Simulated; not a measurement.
# NC3OH4, PBE: a self-consistent calculation at fixed positions

Program: an electronic-structure code (development build), plane waves with its own PAW datasets. The system is an isolated atom, molecule or cluster in a periodic box.

## Input

Lengths are in Å, energies in eV and positions fractional. Keys for the starting density, mixing and convergence are left out.

```yaml
crystal:
  lattice:
    - [10.41553, 0.0, 0.0]
    - [0.0, 11.103161, 0.0]
    - [0.0, 0.0, 11.686507]
  atoms:
    - { symbol: "N", position: [0.412456206, 0.615915564, 0.461340179] }
    - { symbol: C, position: [0.479359819, 0.629078077, 0.366340698], spin: 1.0 }
    - { symbol: C, position: [0.477487565, 0.573117735, 0.563385285] }
    - { symbol: C, position: [0.501677333, 0.432451817, 0.552336674] }
    - { symbol: O, position: [0.40789605, 0.370921923, 0.53261619] }
    - { symbol: H, position: [0.579151774, 0.60052486, 0.363897793] }
    - { symbol: H, position: [0.419189596, 0.58826669, 0.636102207] }
    - { symbol: H, position: [0.56501222, 0.616213185, 0.576247144] }
    - { symbol: H, position: [0.59210395, 0.397023388, 0.567272373] }
kpoints:
  mp_grid: { grid: [1, 1, 1], shift: [0.0, 0.0, 0.0] }
magnetization:
  spin_polarized: true
scf:
  occupations: { method: fermi_dirac }
hamiltonian:
  pseudopotentials: { kind: paw }
  xc: pbe
basis:
  ecutwfc: 420
```

## Result

- Free energy: -1763.1835 eV per cell, -195.9093 eV per atom (its zero depends on the PAW datasets)
- Energy extrapolated to zero smearing: -1763.1832 eV per cell
- Valence electrons: 27
- k-points at the start of the run: 1
- Spin: collinear
- Total spin moment of the cell: about 1.0 μB

Electrons near each atom are the smooth valence density's integral over a sphere (radii in Å: N 1.02, C 1.06, O 0.95, H 0.66). The spheres may overlap, only waves up to 11 Å⁻¹ are summed, and the values aren't ionic charges. The spin moments are the program's own, from other spheres that don't overlap.

| Atom | Electrons | Spin moment, μB |
|---|---|---|
| N 1 | 5.28 | 0.06 |
| C 2 | 4.24 | 0.14 |
| C 3 | 4.77 | 0.02 |
| C 4 | 5.07 | 0.00 |
| O 5 | 5.91 | 0.00 |
| H 6 | 0.85 | 0.05 |
| H 7 | 0.92 | 0.00 |
| H 8 | 0.95 | 0.00 |
| H 9 | 0.95 | 0.00 |

Long-wave Fourier components of the smooth valence density, as its integral over the cell times exp(-iG·r), in electrons:

| h k l | d, Å | Re | Im |
|---|---|---|---|
| 0 0 1 | 11.687 | -23.3 | 0.62 |
| 0 1 0 | 11.103 | -20.2 | 2.96 |
| 1 0 0 | 10.415 | -23.6 | -6.16 |
| 0 1 1 | 8.049 | 20.9 | -2.52 |
| 0 1 -1 | 8.049 | 14.0 | -0.47 |
| 1 0 1 | 7.776 | 20.4 | 5.18 |
| 1 0 -1 | 7.776 | 20.2 | 6.23 |
| 1 1 0 | 7.596 | 17.7 | 1.38 |
| 1 -1 0 | 7.596 | 17.8 | 7.16 |
| 1 1 1 | 6.369 | -18.3 | -2.19 |
| 1 1 -1 | 6.369 | -11.9 | -2.66 |
| 1 -1 1 | 6.369 | -12.6 | -3.87 |
| 1 -1 -1 | 6.369 | -18.4 | -7.11 |
| 0 0 2 | 5.843 | 14.7 | -2.57 |

This state isn't known to be the ground state.
